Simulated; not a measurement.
# F6Rb2KCr, r2SCAN: a self-consistent calculation at fixed positions

Program: an electronic-structure code (development build), plane waves with its own PAW datasets. The cell is a slab in vacuum. It was generated, and needn't be a real material.

## Input

Lengths are in Å, energies in eV and positions fractional. Keys for the starting density, mixing and convergence are left out.

```yaml
crystal:
  lattice:
    - [6.500114, 0.0, 0.0]
    - [3.276599, -5.383455, 0.0]
    - [0.0, 0.0, 21.00609998]
  atoms:
    - { symbol: F, position: [0.84082, 0.188524, 0.4084994] }
    - { symbol: F, position: [0.458671, 0.457645, 0.54622463] }
    - { symbol: F, position: [0.412838, 0.034076, 0.54532869] }
    - { symbol: F, position: [0.793926, 0.858495, 0.41029692] }
    - { symbol: F, position: [0.279825, 0.804756, 0.40464437] }
    - { symbol: F, position: [0.996601, 0.433111, 0.54337099] }
    - { symbol: Rb, position: [0.24925, 0.259028, 0.42102566] }
    - { symbol: Rb, position: [0.943839, 0.94179, 0.53174952] }
    - { symbol: K, position: [0.628164, 0.624874, 0.48752003] }
    - { symbol: Cr, position: [0.306022, 0.310705, 0.59535564], spin: 3.0 }
kpoints:
  mp_grid: { grid: [3, 4, 1], shift: [0.5, 0.0, 0.0] }
magnetization:
  spin_polarized: true
scf:
  occupations: { method: gaussian, width: 0.2832 }
hamiltonian:
  pseudopotentials: { kind: paw }
  xc: r2scan
efield:
  axis: 3
  dipole_correction: true
basis:
  ecutwfc: 500
```

## Result

- Free energy: -16342.7687 eV per cell, -1634.2769 eV per atom (its zero depends on the PAW datasets)
- Energy extrapolated to zero smearing: -16342.6864 eV per cell
- Valence electrons: 83
- k-points at the start of the run: 7
- Spin: collinear
- Total spin moment of the cell: about 3.0 μB

Electrons near each atom are the smooth valence density's integral over a sphere (radii in Å: F 0.96, Rb 1.40, K 1.40, Cr 1.40). The spheres may overlap, only waves up to 11 Å⁻¹ are summed, and the values aren't ionic charges. The spin moments are the program's own, from other spheres that don't overlap.

| Atom | Electrons | Spin moment, μB |
|---|---|---|
| F 1 | 6.50 | -0.48 |
| F 2 | 6.73 | 0.01 |
| F 3 | 6.75 | 0.01 |
| F 4 | 6.52 | -0.43 |
| F 5 | 6.58 | -0.29 |
| F 6 | 6.72 | 0.03 |
| Rb 7 | 7.44 | 0.00 |
| Rb 8 | 7.44 | 0.00 |
| K 9 | 7.95 | 0.00 |
| Cr 10 | 13.37 | 2.86 |

Long-wave Fourier components of the smooth valence density, as its integral over the cell times exp(-iG·r), in electrons:

| h k l | d, Å | Re | Im |
|---|---|---|---|
| 0 0 1 | 21.006 | -74.3 | -1.21 |
| 0 0 2 | 10.503 | 51.2 | 0.75 |
| 0 0 3 | 7.002 | -21.7 | 2.38 |
| 1 1 0 | 5.577 | -8.72 | 4.68 |
| 1 0 0 | 5.553 | -4.16 | -9.99 |
| 1 1 1 | 5.390 | 2.68 | -10.5 |
| 1 1 -1 | 5.390 | 12.6 | 4.23 |
| 0 1 0 | 5.383 | -0.68 | -10.8 |
| 1 0 1 | 5.368 | 11.1 | 3.18 |
| 1 0 -1 | 5.368 | -3.25 | 12.4 |
| 0 0 4 | 5.252 | -4.89 | -8.00 |
| 0 1 1 | 5.215 | 8.85 | 1.52 |
| 0 1 -1 | 5.215 | -6.42 | 15.9 |
| 1 1 2 | 4.926 | 3.34 | 11.1 |

This state isn't known to be the ground state.
